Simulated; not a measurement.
# Te2Cd2Sc2, a composed functional: a self-consistent calculation at fixed positions

Program: an electronic-structure code (development build), plane waves with its own PAW datasets. The cell is a known structure type with other elements put in, at an estimated volume. It was generated, and needn't be a real material.

## Input

Lengths are in Å, energies in eV and positions fractional. Keys for the starting density, mixing and convergence are left out.

```yaml
crystal:
  lattice:
    - [4.18581, 0.0, 0.0]
    - [0.0, 4.18581, 0.0]
    - [0.0, 0.0, 8.973117]
  atoms:
    - { symbol: Te, position: [0.0, 0.5, 0.6287] }
    - { symbol: Te, position: [0.5, 0.0, 0.3713] }
    - { symbol: Cd, position: [0.0, 0.0, 0.0] }
    - { symbol: Cd, position: [0.5, 0.5, 0.0] }
    - { symbol: Sc, position: [0.0, 0.5, 0.2734] }
    - { symbol: Sc, position: [0.5, 0.0, 0.7266] }
kpoints:
  mp_grid: { grid: [4, 4, 2], shift: [0.0, 0.0, 0.5] }
magnetization:
  spin_polarized: false
scf:
  occupations: { method: fermi_dirac, width: 0.0497 }
  lower_state_search: "off"
hamiltonian:
  pseudopotentials: { kind: paw }
  xc: { exchange: r2scan, correlation: pbesol }
basis:
  ecutwfc: 500
```

## Result

- Free energy: -34854.8651 eV per cell, -5809.1442 eV per atom (its zero depends on the PAW datasets)
- Energy extrapolated to zero smearing: -34854.8290 eV per cell
- Valence electrons: 94
- k-points at the start of the run: 6
- Spin: not polarised

Electrons near each atom are the smooth valence density's integral over a sphere (radii in Å: Te 1.40, Cd 1.40, Sc 1.40). The spheres may overlap, only waves up to 11 Å⁻¹ are summed, and the values aren't ionic charges.

| Atom | Electrons |
|---|---|
| Te 1 | 14.17 |
| Te 2 | 14.17 |
| Cd 3 | 18.77 |
| Cd 4 | 18.77 |
| Sc 5 | 9.29 |
| Sc 6 | 9.29 |

Long-wave Fourier components of the smooth valence density, as its integral over the cell times exp(-iG·r), in electrons:

| h k l | d, Å | Re | Im |
|---|---|---|---|
| 0 0 1 | 8.973 | 14.4 | 0.00 |
| 0 0 2 | 4.487 | 16.2 | 0.00 |
| 0 1 1 | 3.793 | 0.00 | -1.67 |
| 0 1 -1 | 3.793 | 0.00 | 1.67 |
| 1 0 1 | 3.793 | 0.00 | 1.67 |
| 1 0 -1 | 3.793 | 0.00 | -1.67 |
| 0 1 2 | 3.061 | 0.00 | 15.5 |
| 0 1 -2 | 3.061 | 0.00 | -15.5 |
| 1 0 2 | 3.061 | 0.00 | -15.5 |
| 1 0 -2 | 3.061 | 0.00 | 15.5 |
| 0 0 3 | 2.991 | 46.5 | 0.00 |
| 1 1 0 | 2.960 | -4.29 | 0.00 |
| 1 -1 0 | 2.960 | -4.29 | 0.00 |
| 1 1 1 | 2.811 | 39.6 | 0.00 |

This state isn't known to be the ground state.
